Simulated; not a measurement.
# YK3F6, PBE: a self-consistent calculation at fixed positions

Program: an electronic-structure code (development build), plane waves with its own PAW datasets. The cell is a known structure type with other elements put in, then strained and with its atoms displaced. It was generated, and needn't be a real material.

## Input

Lengths are in Å, energies in eV and positions fractional. Keys for the starting density, mixing and convergence are left out.

```yaml
crystal:
  lattice:
    - [-0.06641, 6.94148, 0.074722]
    - [6.784493, -0.06641, 0.083276]
    - [3.299938, 3.384503, -4.765429]
  atoms:
    - { symbol: "Y", position: [0.002802, 0.995066, 0.997739] }
    - { symbol: K, position: [0.502824, 0.499947, 0.998074] }
    - { symbol: F, position: [0.995415, 0.284719, 0.004756] }
    - { symbol: F, position: [0.291389, 0.997798, 0.000485] }
    - { symbol: F, position: [0.994295, 0.702253, 0.00558] }
    - { symbol: F, position: [0.712295, 0.003409, 0.999988] }
    - { symbol: F, position: [0.2129, 0.210173, 0.58253] }
    - { symbol: F, position: [0.788405, 0.783383, 0.42189] }
    - { symbol: K, position: [0.752809, 0.252217, 0.498065] }
    - { symbol: K, position: [0.242054, 0.753998, 0.501265] }
kpoints:
  mp_grid: { grid: [3, 3, 4], shift: [0.0, 0.0, 0.5] }
magnetization:
  spin_polarized: false
scf:
  occupations: { method: cold, width: 0.0269 }
  lower_state_search: "off"
hamiltonian:
  pseudopotentials: { kind: paw }
  xc: pbe
basis:
  ecutwfc: 420
```

## Result

- Free energy: -13325.9688 eV per cell, -1332.5969 eV per atom (its zero depends on the PAW datasets)
- Energy extrapolated to zero smearing: -13325.9688 eV per cell
- Valence electrons: 80
- k-points at the start of the run: 18
- Spin: not polarised

Electrons near each atom are the smooth valence density's integral over a sphere (radii in Å: Y 1.40, K 1.40, F 0.96). The spheres may overlap, only waves up to 11 Å⁻¹ are summed, and the values aren't ionic charges.

| Atom | Electrons |
|---|---|
| Y 1 | 9.93 |
| K 2 | 7.77 |
| F 3 | 6.76 |
| F 4 | 6.75 |
| F 5 | 6.77 |
| F 6 | 6.75 |
| F 7 | 6.74 |
| F 8 | 6.73 |
| K 9 | 7.79 |
| K 10 | 7.79 |

Long-wave Fourier components of the smooth valence density, as its integral over the cell times exp(-iG·r), in electrons:

| h k l | d, Å | Re | Im |
|---|---|---|---|
| 1 0 0 | 5.701 | 15.1 | 0.47 |
| 0 1 0 | 5.621 | 14.4 | 0.11 |
| 1 0 1 | 5.583 | 14.6 | -0.03 |
| 0 1 1 | 5.492 | 14.7 | 0.19 |
| 1 -1 0 | 4.899 | 7.26 | -1.25 |
| 0 0 1 | 4.843 | 15.8 | -0.13 |
| 1 1 1 | 4.803 | 7.56 | 0.13 |
| 2 0 1 | 3.470 | 36.7 | 0.50 |
| 1 1 0 | 3.467 | 6.58 | -0.42 |
| 1 -1 1 | 3.448 | 6.31 | 0.75 |
| 1 -1 -1 | 3.440 | 6.44 | -0.11 |
| 0 2 1 | 3.391 | 36.3 | -0.17 |
| 1 1 2 | 3.356 | 6.70 | 0.43 |
| 2 -1 0 | 2.972 | -10.3 | -0.17 |

This state isn't known to be the ground state.
